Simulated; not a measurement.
# Mo2Ru6, PBE with spin-orbit coupling: a self-consistent calculation at fixed positions

Program: an electronic-structure code (development build), plane waves with its own PAW datasets. The cell is a known structure type with other elements put in, then strained and with its atoms displaced. It was generated, and needn't be a real material.

## Input

Lengths are in Å, energies in eV and positions fractional. Keys for the starting density, mixing and convergence are left out.

```yaml
crystal:
  lattice:
    - [2.772132, 4.770408, -0.00817]
    - [-2.812621, 4.793784, -0.007441]
    - [-0.000581, -0.007186, 4.482771]
  atoms:
    - { symbol: Mo, position: [0.336611, 0.336888, 0.261686] }
    - { symbol: Mo, position: [0.669036, 0.657606, 0.748577] }
    - { symbol: Ru, position: [0.845456, 0.822863, 0.263613] }
    - { symbol: Ru, position: [0.158944, 0.667098, 0.751234] }
    - { symbol: Ru, position: [0.32707, 0.837946, 0.257004] }
    - { symbol: Ru, position: [0.172761, 0.159523, 0.744919] }
    - { symbol: Ru, position: [0.837152, 0.343057, 0.22932] }
    - { symbol: Ru, position: [0.66985, 0.165126, 0.72696] }
kpoints:
  mp_grid: { grid: [4, 4, 4], shift: [0.0, 0.0, 0.0] }
magnetization:
  noncollinear: true
  spin_orbit: true
scf:
  occupations: { method: cold, width: 0.2888 }
hamiltonian:
  pseudopotentials: { kind: paw_fr }
  xc: pbe
basis:
  ecutwfc: 420
```

## Result

- Free energy: -45195.9043 eV per cell, -5649.4880 eV per atom (its zero depends on the PAW datasets)
- Energy extrapolated to zero smearing: -45195.9105 eV per cell
- Valence electrons: 124
- k-points at the start of the run: 36
- Spin: spinor wavefunctions, with every site's spin moment under 0.01 μB

Electrons near each atom are the smooth valence density's integral over a sphere (radii in Å: Mo 1.40, Ru 1.40). The spheres may overlap, only waves up to 11 Å⁻¹ are summed, and the values aren't ionic charges.

| Atom | Electrons |
|---|---|
| Mo 1 | 12.72 |
| Mo 2 | 12.72 |
| Ru 3 | 15.26 |
| Ru 4 | 15.27 |
| Ru 5 | 15.24 |
| Ru 6 | 15.24 |
| Ru 7 | 15.26 |
| Ru 8 | 15.24 |

Long-wave Fourier components of the smooth valence density, as its integral over the cell times exp(-iG·r), in electrons:

| h k l | d, Å | Re | Im |
|---|---|---|---|
| 0 1 0 | 4.840 | 0.87 | 0.81 |
| 1 0 0 | 4.805 | 3.91 | -0.53 |
| 1 1 0 | 4.782 | 1.82 | -0.20 |
| 0 0 1 | 4.483 | -3.00 | 0.06 |
| 0 1 -1 | 3.291 | -6.00 | -1.27 |
| 0 1 1 | 3.287 | 2.00 | 0.86 |
| 1 0 -1 | 3.281 | -1.21 | 0.83 |
| 1 1 -1 | 3.276 | 4.02 | -3.32 |
| 1 0 1 | 3.275 | 3.99 | -0.43 |
| 1 1 1 | 3.265 | -2.94 | -2.74 |
| 1 -1 0 | 2.792 | -3.85 | -3.67 |
| 1 2 0 | 2.779 | -3.65 | 0.02 |
| 2 1 0 | 2.759 | -3.77 | 0.50 |
| 0 2 0 | 2.420 | -26.7 | -0.48 |

This state isn't known to be the ground state.
